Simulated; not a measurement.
# BeK4As2, a composed functional: a self-consistent calculation at fixed positions

Program: an electronic-structure code (development build), plane waves with its own PAW datasets. The cell is disordered. It was generated, and needn't be a real material.

## Input

Lengths are in Å, energies in eV and positions fractional. Keys for the starting density, mixing and convergence are left out.

```yaml
crystal:
  lattice:
    - [5.083194, -0.927046, 0.936836]
    - [-0.684673, 6.743729, 0.661597]
    - [-1.859152, 0.130446, 7.28045]
  atoms:
    - { symbol: Be, position: [0.712833, 0.137541, 0.701041] }
    - { symbol: K, position: [0.916204, 0.536526, 0.857567] }
    - { symbol: K, position: [0.517226, 0.826372, 0.44192] }
    - { symbol: As, position: [0.390469, 0.367662, 0.620852] }
    - { symbol: As, position: [0.119799, 0.994554, 0.705548] }
    - { symbol: K, position: [0.14713, 0.104617, 0.111202] }
    - { symbol: K, position: [0.875702, 0.442664, 0.358253] }
kpoints:
  mp_grid: { grid: [4, 3, 3], shift: [0.5, 0.5, 0.0] }
magnetization:
  spin_polarized: false
scf:
  occupations: { method: methfessel_paxton, width: 0.034 }
  lower_state_search: "off"
hamiltonian:
  pseudopotentials: { kind: paw }
  xc:
    exchange: { pbe: { weight: 1.0, kappa: 0.764, mu: 0.1506 } }
    correlation: { pbe: { weight: 1.0, beta: 0.0892 } }
basis:
  ecutwfc: 420
```

## Result

- Free energy: -15790.1968 eV per cell, -2255.7424 eV per atom (its zero depends on the PAW datasets)
- Energy extrapolated to zero smearing: -15790.1966 eV per cell
- Valence electrons: 68
- k-points at the start of the run: 18
- Spin: not polarised

Electrons near each atom are the smooth valence density's integral over a sphere (radii in Å: Be 1.31, K 1.40, As 1.40). The spheres may overlap, only waves up to 11 Å⁻¹ are summed, and the values aren't ionic charges.

| Atom | Electrons |
|---|---|
| Be 1 | 1.33 |
| K 2 | 7.86 |
| K 3 | 7.85 |
| As 4 | 13.91 |
| As 5 | 13.86 |
| K 6 | 7.83 |
| K 7 | 7.86 |

Long-wave Fourier components of the smooth valence density, as its integral over the cell times exp(-iG·r), in electrons:

| h k l | d, Å | Re | Im |
|---|---|---|---|
| 0 0 1 | 7.440 | -15.9 | 16.9 |
| 0 1 0 | 6.536 | 0.45 | -9.65 |
| 0 1 1 | 5.240 | 7.05 | 2.88 |
| 1 0 0 | 5.075 | 7.31 | -12.2 |
| 0 1 -1 | 4.636 | 0.38 | -1.51 |
| 1 -1 0 | 4.599 | 13.3 | -12.9 |
| 1 0 -1 | 4.266 | 3.62 | -0.24 |
| 1 -1 -1 | 4.140 | -14.5 | -17.6 |
| 1 0 1 | 4.123 | 23.8 | 4.63 |
| 0 0 2 | 3.720 | -6.55 | -7.95 |
| 1 -1 1 | 3.718 | 7.66 | 8.67 |
| 1 1 0 | 3.599 | -1.50 | -13.0 |
| 0 1 2 | 3.418 | -18.8 | -8.84 |
| 1 1 1 | 3.294 | -10.6 | 3.52 |

This state isn't known to be the ground state.
